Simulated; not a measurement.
# InAg3, r2SCAN: a self-consistent calculation at fixed positions

Program: an electronic-structure code (development build), plane waves with its own PAW datasets. The cell matches entry 1510013 of the Crystallography Open Database, at 0.971 times its volume per atom.

## Input

Lengths are in Å, energies in eV and positions fractional. Keys for the starting density, mixing and convergence are left out.

```yaml
crystal:
  lattice:
    - [4.10327998, 0.0, 0.0]
    - [0.0, 4.10327998, 0.0]
    - [0.0, 0.0, 4.10327998]
  atoms:
    - { symbol: In, position: [0.0, 0.0, 0.0] }
    - { symbol: Ag, position: [0.0, 0.5, 0.5] }
    - { symbol: Ag, position: [0.5, 0.0, 0.5] }
    - { symbol: Ag, position: [0.5, 0.5, 0.0] }
kpoints:
  mp_grid: { grid: [5, 5, 5], shift: [0.0, 0.0, 0.0] }
magnetization:
  spin_polarized: false
scf:
  occupations: { method: gaussian, width: 0.0275 }
  lower_state_search: "off"
hamiltonian:
  pseudopotentials: { kind: paw }
  xc: r2scan
basis:
  ecutwfc: 500
```

## Result

- Free energy: -28423.6614 eV per cell, -7105.9154 eV per atom (its zero depends on the PAW datasets)
- Energy extrapolated to zero smearing: -28423.6602 eV per cell
- Valence electrons: 70
- k-points at the start of the run: 10
- Spin: not polarised

Electrons near each atom are the smooth valence density's integral over a sphere (radii in Å: In 1.40, Ag 1.40). The spheres may overlap, only waves up to 11 Å⁻¹ are summed, and the values aren't ionic charges.

| Atom | Electrons |
|---|---|
| In 1 | 11.55 |
| Ag 2 | 18.18 |
| Ag 3 | 18.18 |
| Ag 4 | 18.18 |

Long-wave Fourier components of the smooth valence density, as its integral over the cell times exp(-iG·r), in electrons:

| h k l | d, Å | Re | Im |
|---|---|---|---|
| 0 0 1 | 4.103 | -5.68 | 0.00 |
| 0 1 0 | 4.103 | -5.68 | 0.00 |
| 1 0 0 | 4.103 | -5.68 | 0.00 |
| 0 1 1 | 2.901 | -4.99 | 0.00 |
| 0 1 -1 | 2.901 | -4.99 | 0.00 |
| 1 0 1 | 2.901 | -4.99 | 0.00 |
| 1 0 -1 | 2.901 | -4.99 | 0.00 |
| 1 1 0 | 2.901 | -4.99 | 0.00 |
| 1 -1 0 | 2.901 | -4.99 | 0.00 |
| 1 1 1 | 2.369 | 36.6 | 0.00 |
| 1 1 -1 | 2.369 | 36.6 | 0.00 |
| 1 -1 1 | 2.369 | 36.6 | 0.00 |
| 1 -1 -1 | 2.369 | 36.6 | 0.00 |
| 0 0 2 | 2.052 | 30.9 | 0.00 |

This state isn't known to be the ground state.
